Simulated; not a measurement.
# V4Ni4Si4, r2SCAN: a self-consistent calculation at fixed positions

Program: an electronic-structure code (development build), plane waves with its own PAW datasets. The cell is a known structure type with other elements put in, then strained and with its atoms displaced. It was generated, and needn't be a real material.

## Input

Lengths are in Å, energies in eV and positions fractional. Keys for the starting density, mixing and convergence are left out.

```yaml
crystal:
  lattice:
    - [5.830639, -0.038286, 0.038318]
    - [-0.023127, 3.483536, -0.010841]
    - [0.044126, -0.020668, 6.950188]
  atoms:
    - { symbol: V, position: [0.990856, 0.270299, 0.820249] }
    - { symbol: V, position: [0.488248, 0.69722, 0.330534] }
    - { symbol: V, position: [0.529976, 0.189191, 0.682979] }
    - { symbol: V, position: [0.959298, 0.714688, 0.201039] }
    - { symbol: Ni, position: [0.170928, 0.203333, 0.448263] }
    - { symbol: Ni, position: [0.345277, 0.749792, 0.943124] }
    - { symbol: Ni, position: [0.649463, 0.245616, 0.07458] }
    - { symbol: Ni, position: [0.848853, 0.699205, 0.550198] }
    - { symbol: Si, position: [0.296436, 0.226907, 0.107746] }
    - { symbol: Si, position: [0.244525, 0.765385, 0.577206] }
    - { symbol: Si, position: [0.769784, 0.244814, 0.363225] }
    - { symbol: Si, position: [0.766736, 0.711921, 0.892203] }
kpoints:
  mp_grid: { grid: [3, 5, 3], shift: [0.5, 0.0, 0.0] }
magnetization:
  spin_polarized: false
scf:
  occupations: { method: gaussian, width: 0.1982 }
  lower_state_search: "off"
hamiltonian:
  pseudopotentials: { kind: paw }
  xc: r2scan
basis:
  ecutwfc: 500
```

## Result

- Free energy: -37608.3607 eV per cell, -3134.0301 eV per atom (its zero depends on the PAW datasets)
- Energy extrapolated to zero smearing: -37608.2690 eV per cell
- Valence electrons: 140
- k-points at the start of the run: 23
- Spin: not polarised

Electrons near each atom are the smooth valence density's integral over a sphere (radii in Å: V 1.40, Ni 1.38, Si 1.40). The spheres may overlap, only waves up to 11 Å⁻¹ are summed, and the values aren't ionic charges.

| Atom | Electrons |
|---|---|
| V 1 | 12.52 |
| V 2 | 12.70 |
| V 3 | 12.31 |
| V 4 | 12.52 |
| Ni 5 | 18.63 |
| Ni 6 | 18.26 |
| Ni 7 | 18.66 |
| Ni 8 | 18.40 |
| Si 9 | 4.47 |
| Si 10 | 5.01 |
| Si 11 | 4.62 |
| Si 12 | 4.40 |

Long-wave Fourier components of the smooth valence density, as its integral over the cell times exp(-iG·r), in electrons:

| h k l | d, Å | Re | Im |
|---|---|---|---|
| 0 0 1 | 6.950 | -3.05 | -2.97 |
| 1 0 0 | 5.830 | -1.82 | 3.52 |
| 1 0 1 | 4.495 | -14.8 | 2.89 |
| 1 0 -1 | 4.438 | -17.6 | -0.14 |
| 0 1 0 | 3.483 | -2.73 | -0.11 |
| 0 0 2 | 3.475 | 20.0 | 1.09 |
| 0 1 -1 | 3.122 | -8.13 | -4.57 |
| 0 1 1 | 3.107 | 6.93 | 1.71 |
| 1 -1 0 | 3.008 | -4.96 | -8.36 |
| 1 0 2 | 3.002 | 27.3 | -4.17 |
| 1 1 0 | 2.973 | -3.25 | -5.68 |
| 1 0 -2 | 2.968 | -29.5 | -8.34 |
| 2 0 0 | 2.915 | 6.21 | 5.44 |
| 1 -1 1 | 2.772 | -40.1 | -0.31 |

This state isn't known to be the ground state.
